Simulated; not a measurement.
# Dy2S2, PBE: a self-consistent calculation at fixed positions

Program: an electronic-structure code (development build), plane waves with its own PAW datasets. The cell is a known structure type with other elements put in, at an estimated volume. It was generated, and needn't be a real material.

## Input

Lengths are in Å, energies in eV and positions fractional. Keys for the starting density, mixing and convergence are left out.

```yaml
crystal:
  lattice:
    - [5.69723552, 2.84861776, 2.84861776]
    - [2.84861776, 5.69723552, 2.84861776]
    - [2.84861776, 2.84861776, 5.69723552]
  atoms:
    - { symbol: Dy, position: [0.0, 0.0, 0.0], spin: 4.0 }
    - { symbol: Dy, position: [0.5, 0.5, 0.5], spin: -4.0 }
    - { symbol: S, position: [0.25, 0.25, 0.25] }
    - { symbol: S, position: [0.75, 0.75, 0.75] }
kpoints:
  mp_grid: { grid: [5, 5, 5], shift: [0.5, 0.5, 0.5] }
magnetization:
  spin_polarized: true
scf:
  occupations: { method: fermi_dirac, width: 0.0461 }
hamiltonian:
  pseudopotentials: { kind: paw }
  xc: pbe
basis:
  ecutwfc: 420
```

## Result

- Free energy: -23023.4095 eV per cell, -5755.8524 eV per atom (its zero depends on the PAW datasets)
- Energy extrapolated to zero smearing: -23023.3739 eV per cell
- Valence electrons: 52
- k-points at the start of the run: 63 (the crystal's symmetry wasn't imposed)
- Spin: collinear
- Total spin moment of the cell: about 0.0 μB

Electrons near each atom are the smooth valence density's integral over a sphere (radii in Å: Dy 1.40, S 1.32). The spheres may overlap, only waves up to 11 Å⁻¹ are summed, and the values aren't ionic charges. The spin moments are the program's own, from other spheres that don't overlap.

| Atom | Electrons | Spin moment, μB |
|---|---|---|
| Dy 1 | 17.84 | 4.45 |
| Dy 2 | 17.84 | -4.45 |
| S 3 | 5.42 | 0.00 |
| S 4 | 5.42 | 0.00 |

Long-wave Fourier components of the smooth valence density, as its integral over the cell times exp(-iG·r), in electrons:

| h k l | d, Å | Re | Im |
|---|---|---|---|
| 2 2 2 | 3.289 | 20.7 | 0.00 |
| 0 1 1 | 3.289 | 20.7 | 0.00 |
| 1 0 1 | 3.289 | 20.7 | 0.00 |
| 1 1 0 | 3.289 | 20.7 | 0.00 |
| 1 1 2 | 2.849 | 29.2 | 0.00 |
| 1 2 1 | 2.849 | 29.2 | 0.00 |
| 2 1 1 | 2.849 | 29.2 | 0.00 |
| 2 3 3 | 2.014 | 19.1 | 0.00 |
| 3 2 3 | 2.014 | 19.1 | 0.00 |
| 3 3 2 | 2.014 | 19.1 | 0.00 |
| 0 1 -1 | 2.014 | 19.1 | 0.00 |
| 1 0 -1 | 2.014 | 19.1 | 0.00 |
| 1 -1 0 | 2.014 | 19.1 | 0.00 |
| 2 1 3 | 1.718 | 13.6 | 0.00 |

This state isn't known to be the ground state. An open f shell has many self-consistent states, and a run often ends in a higher one.
